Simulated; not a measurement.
# Cu4Nd4S4, PBE: a self-consistent calculation at fixed positions

Program: an electronic-structure code (development build), plane waves with its own PAW datasets. The cell is a known structure type with other elements put in, at an estimated volume. It was generated, and needn't be a real material.

## Input

Lengths are in Å, energies in eV and positions fractional. Keys for the starting density, mixing and convergence are left out.

```yaml
crystal:
  lattice:
    - [6.445959, 0.0, 0.0]
    - [-1.034976, 6.334093, 0.0]
    - [0.0, 0.0, 6.548129]
  atoms:
    - { symbol: Cu, position: [0.0847, 0.2872, 0.116] }
    - { symbol: Cu, position: [0.9153, 0.2128, 0.616] }
    - { symbol: Cu, position: [0.9153, 0.7128, 0.884] }
    - { symbol: Cu, position: [0.0847, 0.7872, 0.384] }
    - { symbol: Nd, position: [0.3177, 0.2106, 0.4647] }
    - { symbol: Nd, position: [0.6823, 0.2894, 0.9647] }
    - { symbol: Nd, position: [0.6823, 0.7894, 0.5353] }
    - { symbol: Nd, position: [0.3177, 0.7106, 0.0353] }
    - { symbol: S, position: [0.5543, 0.0083, 0.2396] }
    - { symbol: S, position: [0.4457, 0.4917, 0.7396] }
    - { symbol: S, position: [0.4457, 0.9917, 0.7604] }
    - { symbol: S, position: [0.5543, 0.5083, 0.2604] }
kpoints:
  mp_grid: { grid: [3, 3, 3], shift: [0.0, 0.5, 0.0] }
magnetization:
  spin_polarized: false
scf:
  occupations: { method: fermi_dirac, width: 0.0801 }
  lower_state_search: "off"
hamiltonian:
  pseudopotentials: { kind: paw }
  xc: pbe
basis:
  ecutwfc: 420
```

## Result

- Free energy: -59433.4529 eV per cell, -4952.7877 eV per atom (its zero depends on the PAW datasets)
- Energy extrapolated to zero smearing: -59432.6508 eV per cell
- Valence electrons: 156
- k-points at the start of the run: 10
- Spin: not polarised

Electrons near each atom are the smooth valence density's integral over a sphere (radii in Å: Cu 1.40, Nd 1.40, S 1.32). The spheres may overlap, only waves up to 11 Å⁻¹ are summed, and the values aren't ionic charges.

| Atom | Electrons |
|---|---|
| Cu 1 | 18.24 |
| Cu 2 | 18.24 |
| Cu 3 | 18.24 |
| Cu 4 | 18.24 |
| Nd 5 | 11.76 |
| Nd 6 | 11.76 |
| Nd 7 | 11.76 |
| Nd 8 | 11.76 |
| S 9 | 5.57 |
| S 10 | 5.57 |
| S 11 | 5.57 |
| S 12 | 5.57 |

Long-wave Fourier components of the smooth valence density, as its integral over the cell times exp(-iG·r), in electrons:

| h k l | d, Å | Re | Im |
|---|---|---|---|
| 1 0 0 | 6.362 | 23.4 | 0.00 |
| 1 0 1 | 4.563 | -24.7 | 0.00 |
| 1 0 -1 | 4.563 | 24.7 | 0.00 |
| 0 1 1 | 4.553 | -19.8 | 0.00 |
| 0 1 -1 | 4.553 | -19.8 | 0.00 |
| 1 -1 1 | 3.924 | -13.2 | 0.00 |
| 1 -1 -1 | 3.924 | -13.2 | 0.00 |
| 1 1 1 | 3.514 | -2.96 | 0.00 |
| 1 1 -1 | 3.514 | -2.96 | 0.00 |
| 0 0 2 | 3.274 | 20.7 | 0.00 |
| 2 0 0 | 3.181 | 19.9 | 0.00 |
| 0 2 0 | 3.167 | -66.0 | 0.00 |
| 1 -2 0 | 3.037 | -47.8 | 0.00 |
| 1 0 2 | 2.911 | 5.54 | 0.00 |

This state isn't known to be the ground state.
